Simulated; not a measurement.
# Li2Co4, a composed functional: a self-consistent calculation at fixed positions

Program: an electronic-structure code (development build), plane waves with its own PAW datasets. The cell is a known structure type with other elements put in, then strained and with its atoms displaced. It was generated, and needn't be a real material.

## Input

Lengths are in Å, energies in eV and positions fractional. Keys for the starting density, mixing and convergence are left out.

```yaml
crystal:
  lattice:
    - [0.058791, 3.121414, 3.008614]
    - [3.073618, -0.027161, 3.094565]
    - [3.051748, 3.185496, -0.005291]
  atoms:
    - { symbol: Li, position: [0.976634, 0.020387, 0.014771] }
    - { symbol: Li, position: [0.235358, 0.276488, 0.251685] }
    - { symbol: Co, position: [0.633788, 0.614279, 0.642282] }
    - { symbol: Co, position: [0.109822, 0.637477, 0.607906] }
    - { symbol: Co, position: [0.61695, 0.620419, 0.127676] }
    - { symbol: Co, position: [0.640466, 0.131243, 0.580226] }
kpoints:
  mp_grid: { grid: [3, 3, 3], shift: [0, 0, 0] }
magnetization:
  spin_polarized: false
scf:
  occupations: { method: fermi_dirac }
hamiltonian:
  pseudopotentials: { kind: paw }
  xc:
    exchange: pbe
    correlation: pbe
    exx: { coeff: 0.465, omega: 0.196 }
basis:
  ecutwfc: 420
```

## Result

The hybrid ran on the mesh above. Its free energy and density were then corrected to a 5×5×5 mesh, by adding the change that a PBE run showed between the two meshes.

- Free energy: -20892.1252 eV per cell, -3482.0209 eV per atom (its zero depends on the PAW datasets)
- Valence electrons: 74
- k-points at the start of the run: 14
- Spin: not polarised

Electrons near each atom are the smooth valence density's integral over a sphere (radii in Å: Li 1.40, Co 1.39). The spheres may overlap, only waves up to 11 Å⁻¹ are summed, and the values aren't ionic charges.

| Atom | Electrons |
|---|---|
| Li 1 | 3.51 |
| Li 2 | 3.48 |
| Co 3 | 17.79 |
| Co 4 | 17.97 |
| Co 5 | 17.83 |
| Co 6 | 17.71 |

Long-wave Fourier components of the smooth valence density, as its integral over the cell times exp(-iG·r), in electrons:

| h k l | d, Å | Re | Im |
|---|---|---|---|
| 0 1 0 | 3.612 | -18.2 | 16.4 |
| 0 0 1 | 3.575 | -19.6 | 13.7 |
| 1 1 1 | 3.571 | -12.7 | -21.4 |
| 1 0 0 | 3.480 | -14.9 | 19.2 |
| 1 0 1 | 3.166 | -2.82 | 0.04 |
| 1 1 0 | 3.052 | 2.71 | 0.10 |
| 0 1 1 | 3.032 | -3.40 | -0.42 |
| 0 1 -1 | 2.231 | 3.33 | 2.41 |
| 1 1 2 | 2.204 | 2.10 | 7.96 |
| 1 2 1 | 2.181 | 3.09 | 0.00 |
| 1 -1 0 | 2.176 | 3.07 | -1.43 |
| 2 1 1 | 2.166 | 3.33 | 1.11 |
| 1 0 -1 | 2.123 | 2.22 | -3.27 |
| 1 0 2 | 1.912 | 14.5 | 13.1 |

This state isn't known to be the ground state.
